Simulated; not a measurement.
# In6F8, a composed functional: a self-consistent calculation at fixed positions

Program: an electronic-structure code (development build), plane waves with its own PAW datasets. The cell is a known structure type with other elements put in, then strained and with its atoms displaced. It was generated, and needn't be a real material.

## Input

Lengths are in Å, energies in eV and positions fractional. Keys for the starting density, mixing and convergence are left out.

```yaml
crystal:
  lattice:
    - [-3.723873, 3.719813, 3.679047]
    - [3.761031, -3.734525, 3.730916]
    - [3.738505, 3.749156, -3.693758]
  atoms:
    - { symbol: In, position: [0.276473, 0.635819, 0.376482] }
    - { symbol: In, position: [0.384784, 0.242348, 0.668774] }
    - { symbol: In, position: [0.685209, 0.827013, 0.080564] }
    - { symbol: In, position: [0.131742, 0.790495, 0.899536] }
    - { symbol: In, position: [0.635319, 0.372097, 0.29304] }
    - { symbol: In, position: [0.849914, 0.073143, 0.66896] }
    - { symbol: F, position: [0.111868, 0.175726, 0.085857] }
    - { symbol: F, position: [0.840586, 0.465482, 0.034578] }
    - { symbol: F, position: [0.465612, 0.936974, 0.286081] }
    - { symbol: F, position: [0.921286, 0.792743, 0.474762] }
    - { symbol: F, position: [0.279331, 0.403728, 0.956253] }
    - { symbol: F, position: [0.614666, 0.64198, 0.604601] }
    - { symbol: F, position: [0.051044, 0.358501, 0.498666] }
    - { symbol: F, position: [0.493919, 0.998293, 0.800339] }
kpoints:
  mp_grid: { grid: [4, 4, 4], shift: [0.0, 0.5, 0.5] }
magnetization:
  spin_polarized: false
scf:
  occupations: { method: gaussian, width: 0.2127 }
  lower_state_search: "off"
hamiltonian:
  pseudopotentials: { kind: paw }
  xc: { exchange: { rpbe: 0.38, slater: 0.62 }, correlation: lyp }
total_charge: 1
basis:
  ecutwfc: 420
```

## Result

- Free energy: -39225.7344 eV per cell, -2801.8382 eV per atom (its zero depends on the PAW datasets)
- Energy extrapolated to zero smearing: -39225.6719 eV per cell
- Valence electrons: 133
- k-points at the start of the run: 32
- Spin: not polarised

Electrons near each atom are the smooth valence density's integral over a sphere (radii in Å: In 1.40, F 0.96). The spheres may overlap, only waves up to 11 Å⁻¹ are summed, and the values aren't ionic charges.

| Atom | Electrons |
|---|---|
| In 1 | 11.19 |
| In 2 | 11.31 |
| In 3 | 11.30 |
| In 4 | 11.30 |
| In 5 | 11.28 |
| In 6 | 11.27 |
| F 7 | 6.62 |
| F 8 | 6.59 |
| F 9 | 6.67 |
| F 10 | 6.68 |
| F 11 | 6.65 |
| F 12 | 6.68 |
| F 13 | 6.60 |
| F 14 | 6.64 |

Long-wave Fourier components of the smooth valence density, as its integral over the cell times exp(-iG·r), in electrons:

| h k l | d, Å | Re | Im |
|---|---|---|---|
| 0 0 1 | 5.302 | -2.00 | 1.72 |
| 0 1 0 | 5.297 | 0.49 | 2.49 |
| 1 -1 0 | 5.282 | 3.43 | 5.05 |
| 0 1 -1 | 5.271 | -1.92 | -11.0 |
| 1 0 0 | 5.250 | -5.85 | -0.39 |
| 1 0 -1 | 5.245 | -1.75 | -6.77 |
| 1 -1 -1 | 3.750 | -2.22 | -11.1 |
| 1 -1 1 | 3.734 | 0.77 | 3.51 |
| 1 1 -1 | 3.705 | 2.99 | -2.94 |
| 0 1 1 | 3.066 | 9.29 | 12.4 |
| 1 -2 0 | 3.062 | -1.00 | 13.4 |
| 1 -2 1 | 3.052 | -0.65 | -7.17 |
| 1 0 1 | 3.052 | 6.69 | 0.45 |
| 0 1 -2 | 3.050 | -1.09 | 18.3 |

This state isn't known to be the ground state.
